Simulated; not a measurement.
# H4Cl4, LDA: a self-consistent calculation at fixed positions

Program: an electronic-structure code (development build), plane waves with its own PAW datasets. The cell is strained, with displaced atoms. It was generated, and needn't be a real material.

## Input

Lengths are in Å, energies in eV and positions fractional. Keys for the starting density, mixing and convergence are left out.

```yaml
crystal:
  lattice:
    - [-2.740962, -0.036904, 2.833627]
    - [2.674383, -5.444586, 2.840856]
    - [2.697753, 5.394148, 2.71661]
  atoms:
    - { symbol: H, position: [0.959929, 0.010671, 0.017751] }
    - { symbol: H, position: [0.986533, 0.505484, 0.460361] }
    - { symbol: H, position: [0.420162, 0.969557, 0.487379] }
    - { symbol: H, position: [0.535958, 0.523511, 0.993354] }
    - { symbol: Cl, position: [0.015785, 0.249469, 0.746371] }
    - { symbol: Cl, position: [0.007586, 0.774287, 0.244826] }
    - { symbol: Cl, position: [0.475038, 0.256691, 0.246586] }
    - { symbol: Cl, position: [0.442003, 0.713336, 0.753451] }
kpoints:
  mp_grid: { grid: [5, 3, 3], shift: [0.5, 0.5, 0.0] }
magnetization:
  spin_polarized: false
scf:
  occupations: { method: methfessel_paxton, width: 0.0281 }
  lower_state_search: "off"
hamiltonian:
  pseudopotentials: { kind: paw }
  xc: lda
basis:
  ecutwfc: 420
```

## Result

- Free energy: -4230.0013 eV per cell, -528.7502 eV per atom (its zero depends on the PAW datasets)
- Energy extrapolated to zero smearing: -4230.0013 eV per cell
- Valence electrons: 32
- k-points at the start of the run: 23
- Spin: not polarised

Electrons near each atom are the smooth valence density's integral over a sphere (radii in Å: H 0.66, Cl 1.28). The spheres may overlap, only waves up to 11 Å⁻¹ are summed, and the values aren't ionic charges.

| Atom | Electrons |
|---|---|
| H 1 | 0.28 |
| H 2 | 0.28 |
| H 3 | 0.28 |
| H 4 | 0.28 |
| Cl 5 | 5.92 |
| Cl 6 | 5.91 |
| Cl 7 | 5.91 |
| Cl 8 | 5.91 |

Long-wave Fourier components of the smooth valence density, as its integral over the cell times exp(-iG·r), in electrons:

| h k l | d, Å | Re | Im |
|---|---|---|---|
| 0 1 0 | 6.328 | -0.69 | -0.07 |
| 0 0 1 | 6.253 | 0.34 | -0.23 |
| 0 1 -1 | 5.418 | -0.11 | 2.10 |
| 1 0 0 | 3.940 | 0.39 | -3.05 |
| 0 1 1 | 3.862 | 0.07 | -1.35 |
| 1 1 0 | 3.403 | 2.30 | 0.23 |
| 1 0 1 | 3.358 | 0.80 | 0.38 |
| 1 0 -1 | 3.309 | -1.16 | 0.23 |
| 1 -1 0 | 3.288 | 1.07 | -0.03 |
| 0 2 -1 | 3.288 | -3.44 | -0.33 |
| 0 1 -2 | 3.256 | 0.78 | 0.59 |
| 1 1 -1 | 3.215 | -12.6 | -1.09 |
| 0 2 0 | 3.164 | -12.5 | -0.31 |
| 1 -1 1 | 3.159 | -12.9 | -0.98 |

This state isn't known to be the ground state.
